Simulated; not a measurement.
# K4N4C4S4, a composed functional: a self-consistent calculation at fixed positions

Program: an electronic-structure code (development build), plane waves with its own PAW datasets. The cell is disordered. It was generated, and needn't be a real material.

## Input

Lengths are in Å, energies in eV and positions fractional. Keys for the starting density, mixing and convergence are left out.

```yaml
crystal:
  lattice:
    - [7.77764, 0.957067, 0.784749]
    - [-0.955298, 6.170707, 0.473934]
    - [0.416979, 0.464984, 7.56822]
  atoms:
    - { symbol: K, position: [0.471268, 0.143946, 0.376767] }
    - { symbol: K, position: [0.513552, 0.629435, 0.704522] }
    - { symbol: K, position: [0.005104, 0.035278, 0.309504] }
    - { symbol: K, position: [0.100519, 0.282185, 0.733168] }
    - { symbol: "N", position: [0.736579, 0.365327, 0.922986] }
    - { symbol: "N", position: [0.262928, 0.357196, 0.076177] }
    - { symbol: "N", position: [0.793112, 0.406659, 0.224693] }
    - { symbol: "N", position: [0.569244, 0.522763, 0.100211] }
    - { symbol: C, position: [0.745387, 0.285133, 0.572647] }
    - { symbol: C, position: [0.935266, 0.518238, 0.418593] }
    - { symbol: C, position: [0.875718, 0.658953, 0.781235] }
    - { symbol: C, position: [0.887044, 0.799872, 0.022982] }
    - { symbol: S, position: [0.682256, 0.727943, 0.288858] }
    - { symbol: S, position: [0.487896, 0.874357, 0.049148] }
    - { symbol: S, position: [0.251523, 0.636819, 0.252047] }
    - { symbol: S, position: [0.742675, 0.023819, 0.823798] }
kpoints:
  mp_grid: { grid: [3, 3, 3], shift: [0.5, 0.0, 0.5] }
magnetization:
  spin_polarized: false
scf:
  occupations: { method: fermi_dirac, width: 0.1248 }
  lower_state_search: "off"
hamiltonian:
  pseudopotentials: { kind: paw }
  xc: { exchange: slater, correlation: lda }
basis:
  ecutwfc: 420
```

## Result

- Free energy: -11896.0314 eV per cell, -743.5020 eV per atom (its zero depends on the PAW datasets)
- Energy extrapolated to zero smearing: -11895.7563 eV per cell
- Valence electrons: 96
- k-points at the start of the run: 14
- Spin: not polarised

Electrons near each atom are the smooth valence density's integral over a sphere (radii in Å: K 1.40, N 1.02, C 1.06, S 1.32). The spheres may overlap, only waves up to 11 Å⁻¹ are summed, and the values aren't ionic charges.

| Atom | Electrons |
|---|---|
| K 1 | 7.83 |
| K 2 | 7.83 |
| K 3 | 7.83 |
| K 4 | 7.81 |
| N 5 | 4.20 |
| N 6 | 4.20 |
| N 7 | 4.21 |
| N 8 | 4.20 |
| C 9 | 3.07 |
| C 10 | 3.01 |
| C 11 | 3.01 |
| C 12 | 3.03 |
| S 13 | 4.98 |
| S 14 | 5.03 |
| S 15 | 4.92 |
| S 16 | 5.01 |

Long-wave Fourier components of the smooth valence density, as its integral over the cell times exp(-iG·r), in electrons:

| h k l | d, Å | Re | Im |
|---|---|---|---|
| 1 0 0 | 7.765 | -4.15 | 15.4 |
| 0 0 1 | 7.428 | 5.37 | -9.34 |
| 0 1 0 | 6.205 | -9.71 | -3.82 |
| 1 0 1 | 5.875 | -7.93 | 4.27 |
| 0 1 1 | 5.108 | -0.72 | 2.00 |
| 1 0 -1 | 4.973 | 0.62 | 0.42 |
| 1 -1 0 | 4.957 | 7.14 | 5.40 |
| 1 1 0 | 4.745 | -0.90 | -9.11 |
| 0 1 -1 | 4.478 | -6.27 | 8.71 |
| 1 1 1 | 4.426 | 4.05 | -1.59 |
| 1 -1 -1 | 4.124 | 15.0 | 2.30 |
| 1 -1 1 | 4.122 | -5.54 | 4.50 |
| 2 0 0 | 3.882 | 5.09 | -1.06 |
| 0 0 2 | 3.714 | -15.6 | 3.69 |

This state isn't known to be the ground state.
